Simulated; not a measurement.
# SHf, PBE0: a self-consistent calculation at fixed positions

Program: an electronic-structure code (development build), plane waves with its own PAW datasets. The cell is a known structure type with other elements put in, then strained and with its atoms displaced. It was generated, and needn't be a real material.

## Input

Lengths are in Å, energies in eV and positions fractional. Keys for the starting density, mixing and convergence are left out.

```yaml
crystal:
  lattice:
    - [0.033855, 2.641341, 2.657369]
    - [2.687229, 0.019617, 2.671607]
    - [2.611689, 2.580039, 0.095156]
  atoms:
    - { symbol: S, position: [0.42454, 0.472351, 0.514783] }
    - { symbol: Hf, position: [0.982159, 0.033143, 0.021168] }
kpoints:
  mp_grid: { grid: [4, 4, 4], shift: [0, 0, 0] }
magnetization:
  spin_polarized: false
scf:
  occupations: { method: fermi_dirac }
hamiltonian:
  pseudopotentials: { kind: paw }
  xc: pbe0
basis:
  ecutwfc: 420
```

## Result

The hybrid ran on the mesh above. Its free energy and density were then corrected to a 6×6×6 mesh, by adding the change that a PBE run showed between the two meshes.

- Free energy: -16623.8014 eV per cell, -8311.9007 eV per atom (its zero depends on the PAW datasets)
- Valence electrons: 32
- k-points at the start of the run: 36
- Spin: not polarised

Electrons near each atom are the smooth valence density's integral over a sphere (radii in Å: S 1.32, Hf 1.40). The spheres may overlap, only waves up to 11 Å⁻¹ are summed, and the values aren't ionic charges.

| Atom | Electrons |
|---|---|
| S 1 | 5.80 |
| Hf 2 | 24.16 |

Long-wave Fourier components of the smooth valence density, as its integral over the cell times exp(-iG·r), in electrons:

| h k l | d, Å | Re | Im |
|---|---|---|---|
| 1 1 1 | 3.078 | 14.9 | -5.58 |
| 0 1 0 | 3.047 | 14.5 | -4.16 |
| 1 0 0 | 3.026 | 15.0 | 0.67 |
| 0 0 1 | 2.932 | 14.4 | -2.04 |
| 0 1 1 | 2.631 | 16.9 | -5.14 |
| 1 1 0 | 2.614 | 17.2 | -0.35 |
| 1 0 1 | 2.600 | 17.4 | 0.38 |
| 1 2 1 | 1.895 | 10.7 | -4.34 |
| 2 1 1 | 1.873 | 11.4 | -0.76 |
| 1 -1 0 | 1.865 | 11.1 | 3.67 |
| 1 1 2 | 1.834 | 10.7 | -3.59 |
| 1 0 -1 | 1.817 | 10.8 | 2.86 |
| 0 1 -1 | 1.815 | 11.1 | -0.66 |
| 2 2 1 | 1.607 | 8.45 | -2.86 |

This state isn't known to be the ground state.
